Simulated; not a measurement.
# KF3V, a composed functional: a self-consistent calculation at fixed positions

Program: an electronic-structure code (development build), plane waves with its own PAW datasets. The cell is a known structure type with other elements put in, at an estimated volume. It was generated, and needn't be a real material.

## Input

Lengths are in Å, energies in eV and positions fractional. Keys for the starting density, mixing and convergence are left out.

```yaml
crystal:
  lattice:
    - [4.077047, 0.0, 0.0]
    - [0.0, 4.077047, 0.0]
    - [0.0, 0.0, 4.077047]
  atoms:
    - { symbol: K, position: [0.0, 0.0, 0.0] }
    - { symbol: F, position: [0.5, 0.5, 0.0] }
    - { symbol: F, position: [0.0, 0.5, 0.5] }
    - { symbol: F, position: [0.5, 0.0, 0.5] }
    - { symbol: V, position: [0.5, 0.5, 0.5], spin: 2.0 }
kpoints:
  mp_grid: { grid: [3, 3, 3], shift: [0, 0, 0] }
magnetization:
  spin_polarized: true
scf:
  occupations: { method: gaussian, width: 0.018 }
hamiltonian:
  pseudopotentials: { kind: paw }
  xc: { exchange: pbe, correlation: pbe, exx: { coeff: 0.358 } }
basis:
  ecutwfc: 420
```

## Result

The hybrid ran on the mesh above. Its free energy and density were then corrected to a 5×5×5 mesh, by adding the change that a PBE run showed between the two meshes.

- Free energy: -6882.6106 eV per cell, -1376.5221 eV per atom (its zero depends on the PAW datasets)
- Valence electrons: 43
- k-points at the start of the run: 4
- Spin: collinear
- Total spin moment of the cell: about 3.0 μB

Electrons near each atom are the smooth valence density's integral over a sphere (radii in Å: K 1.40, F 0.96, V 1.40). The spheres may overlap, only waves up to 11 Å⁻¹ are summed, and the values aren't ionic charges. The spin moments are the program's own, from other spheres that don't overlap.

| Atom | Electrons | Spin moment, μB |
|---|---|---|
| K 1 | 7.82 | 0.00 |
| F 2 | 6.81 | 0.03 |
| F 3 | 6.81 | 0.03 |
| F 4 | 6.81 | 0.03 |
| V 5 | 12.48 | 2.26 |

Long-wave Fourier components of the smooth valence density, as its integral over the cell times exp(-iG·r), in electrons:

| h k l | d, Å | Re | Im |
|---|---|---|---|
| 0 0 1 | 4.077 | -9.85 | 0.00 |
| 0 1 0 | 4.077 | -9.85 | 0.00 |
| 1 0 0 | 4.077 | -9.85 | 0.00 |
| 0 1 1 | 2.883 | 7.60 | 0.00 |
| 0 1 -1 | 2.883 | 7.60 | 0.00 |
| 1 0 1 | 2.883 | 7.60 | 0.00 |
| 1 0 -1 | 2.883 | 7.60 | 0.00 |
| 1 1 0 | 2.883 | 7.60 | 0.00 |
| 1 -1 0 | 2.883 | 7.60 | 0.00 |
| 1 1 1 | 2.354 | 11.0 | 0.00 |
| 1 1 -1 | 2.354 | 11.0 | 0.00 |
| 1 -1 1 | 2.354 | 11.0 | 0.00 |
| 1 -1 -1 | 2.354 | 11.0 | 0.00 |
| 0 0 2 | 2.038 | 21.4 | 0.00 |

This state isn't known to be the ground state.
